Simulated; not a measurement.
# Au4Sr4Sb4, PBEsol: a self-consistent calculation at fixed positions

Program: an electronic-structure code (development build), plane waves with its own PAW datasets. The cell is strained, with displaced atoms. It was generated, and needn't be a real material.

## Input

Lengths are in Å, energies in eV and positions fractional. Keys for the starting density, mixing and convergence are left out.

```yaml
crystal:
  lattice:
    - [7.00281, 3.837482, -0.059324]
    - [-2.383138, 3.922124, -0.103635]
    - [2.351074, 3.680875, 8.473065]
  atoms:
    - { symbol: Au, position: [0.993522, 0.987286, 0.008503] }
    - { symbol: Au, position: [0.491618, 0.483993, 0.012559] }
    - { symbol: Au, position: [0.243084, 0.252885, 0.500841] }
    - { symbol: Au, position: [0.746629, 0.748369, 0.497601] }
    - { symbol: Sr, position: [0.053384, 0.405827, 0.236264] }
    - { symbol: Sr, position: [0.531216, 0.869023, 0.249951] }
    - { symbol: Sr, position: [0.458608, 0.110538, 0.75022] }
    - { symbol: Sr, position: [0.958703, 0.638622, 0.746894] }
    - { symbol: Sb, position: [0.284868, 0.613393, 0.747406] }
    - { symbol: Sb, position: [0.784519, 0.13108, 0.747478] }
    - { symbol: Sb, position: [0.201598, 0.883862, 0.257249] }
    - { symbol: Sb, position: [0.711829, 0.376656, 0.242252] }
kpoints:
  mp_grid: { grid: [3, 4, 2], shift: [0.5, 0.5, 0.0] }
magnetization:
  spin_polarized: false
scf:
  occupations: { method: cold, width: 0.0876 }
  lower_state_search: "off"
hamiltonian:
  pseudopotentials: { kind: paw }
  xc: pbesol
basis:
  ecutwfc: 420
```

## Result

- Free energy: -91624.1335 eV per cell, -7635.3445 eV per atom (its zero depends on the PAW datasets)
- Energy extrapolated to zero smearing: -91624.1322 eV per cell
- Valence electrons: 176
- k-points at the start of the run: 12
- Spin: not polarised

Electrons near each atom are the smooth valence density's integral over a sphere (radii in Å: Au 1.40, Sr 1.40, Sb 1.40). The spheres may overlap, only waves up to 11 Å⁻¹ are summed, and the values aren't ionic charges.

| Atom | Electrons |
|---|---|
| Au 1 | 17.69 |
| Au 2 | 17.70 |
| Au 3 | 17.69 |
| Au 4 | 17.67 |
| Sr 5 | 8.44 |
| Sr 6 | 8.41 |
| Sr 7 | 8.41 |
| Sr 8 | 8.41 |
| Sb 9 | 13.31 |
| Sb 10 | 13.32 |
| Sb 11 | 13.36 |
| Sb 12 | 13.28 |

Long-wave Fourier components of the smooth valence density, as the integral over the cell of the density times exp(-iG·r), in electrons:

| h k l | d, Å | Re | Im |
|---|---|---|---|
| 0 0 1 | 8.547 | 0.13 | -2.47 |
| 1 0 0 | 7.274 | 0.90 | -1.09 |
| 1 0 1 | 7.183 | -0.75 | 0.65 |
| 1 0 -1 | 4.673 | 0.28 | 0.71 |
| 1 0 2 | 4.601 | 1.22 | 0.48 |
| 0 1 0 | 4.476 | -1.11 | 0.41 |
| 0 1 1 | 4.375 | 0.47 | -0.49 |
| 0 0 2 | 4.274 | -12.2 | -5.80 |
| 1 -1 0 | 4.053 | 23.1 | -1.37 |
| 2 0 1 | 3.988 | 25.4 | 1.30 |
| 1 1 1 | 3.897 | 22.0 | 2.40 |
| 1 -1 1 | 3.708 | -16.9 | -4.51 |
| 0 1 -1 | 3.653 | -1.60 | -2.08 |
| 2 0 0 | 3.637 | -16.7 | -1.23 |

This state isn't known to be the ground state.
